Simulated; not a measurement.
# Cd12Ga4, PBE: a self-consistent calculation at fixed positions

Program: an electronic-structure code (development build), plane waves with its own PAW datasets. The cell is a known structure type with other elements put in, then strained and with its atoms displaced. It was generated, and needn't be a real material.

## Input

Lengths are in Å, energies in eV and positions fractional. Keys for the starting density, mixing and convergence are left out.

```yaml
crystal:
  lattice:
    - [7.874689, 0.102964, -0.151225]
    - [0.065154, 5.261389, 0.147253]
    - [-3.206296, 0.234977, 9.838639]
  atoms:
    - { symbol: Cd, position: [0.330202, 0.753442, 0.957912] }
    - { symbol: Cd, position: [0.672283, 0.247126, 0.547044] }
    - { symbol: Cd, position: [0.670198, 0.24894, 0.044869] }
    - { symbol: Cd, position: [0.334004, 0.747972, 0.454874] }
    - { symbol: Cd, position: [0.007532, 0.215831, 0.883332] }
    - { symbol: Cd, position: [0.000406, 0.725174, 0.614518] }
    - { symbol: Cd, position: [0.996006, 0.766384, 0.113187] }
    - { symbol: Cd, position: [0.000625, 0.275173, 0.378599] }
    - { symbol: Ga, position: [0.189237, 0.989967, 0.040676] }
    - { symbol: Ga, position: [0.811995, 0.501011, 0.451618] }
    - { symbol: Ga, position: [0.82351, 0.002714, 0.955207] }
    - { symbol: Ga, position: [0.196508, 0.512045, 0.549143] }
    - { symbol: Cd, position: [0.323822, 0.256863, 0.206789] }
    - { symbol: Cd, position: [0.669748, 0.748503, 0.291832] }
    - { symbol: Cd, position: [0.674952, 0.760074, 0.791335] }
    - { symbol: Cd, position: [0.325205, 0.258952, 0.70973] }
kpoints:
  mp_grid: { grid: [3, 4, 2], shift: [0.0, 0.0, 0.0] }
magnetization:
  spin_polarized: false
scf:
  occupations: { method: fermi_dirac, width: 0.0845 }
  lower_state_search: "off"
hamiltonian:
  pseudopotentials: { kind: paw }
  xc: pbe
basis:
  ecutwfc: 420
```

## Result

- Free energy: -114161.9152 eV per cell, -7135.1197 eV per atom (its zero depends on the PAW datasets)
- Energy extrapolated to zero smearing: -114161.8333 eV per cell
- Valence electrons: 292
- k-points at the start of the run: 14
- Spin: not polarised

Electrons near each atom are the smooth valence density's integral over a sphere (radii in Å: Cd 1.40, Ga 1.40). The spheres may overlap, only waves up to 11 Å⁻¹ are summed, and the values aren't ionic charges.

| Atom | Electrons |
|---|---|
| Cd 1 | 18.99 |
| Cd 2 | 18.84 |
| Cd 3 | 18.82 |
| Cd 4 | 18.93 |
| Cd 5 | 19.22 |
| Cd 6 | 19.04 |
| Cd 7 | 19.15 |
| Cd 8 | 18.95 |
| Ga 9 | 13.61 |
| Ga 10 | 13.45 |
| Ga 11 | 13.52 |
| Ga 12 | 13.57 |
| Cd 13 | 18.75 |
| Cd 14 | 18.96 |
| Cd 15 | 18.81 |
| Cd 16 | 18.96 |

Long-wave Fourier components of the smooth valence density, as its integral over the cell times exp(-iG·r), in electrons:

| h k l | d, Å | Re | Im |
|---|---|---|---|
| 0 0 1 | 9.764 | 1.21 | 0.07 |
| 1 0 0 | 7.435 | 22.6 | -1.12 |
| 1 0 -1 | 7.160 | 0.86 | -1.53 |
| 0 1 0 | 5.254 | -0.16 | 1.75 |
| 1 0 1 | 5.154 | 2.81 | -0.60 |
| 1 0 -2 | 4.885 | 40.4 | -1.58 |
| 0 0 2 | 4.882 | 43.3 | -0.28 |
| 0 1 1 | 4.740 | 50.9 | 2.05 |
| 0 1 -1 | 4.521 | 50.0 | -3.47 |
| 1 1 0 | 4.379 | 0.84 | 1.80 |
| 1 -1 -1 | 4.238 | 34.3 | -3.14 |
| 1 1 -1 | 4.234 | 35.4 | -1.44 |
| 1 -1 0 | 4.208 | 1.75 | 2.54 |
| 2 0 -1 | 3.931 | -0.16 | 0.93 |

This state isn't known to be the ground state.
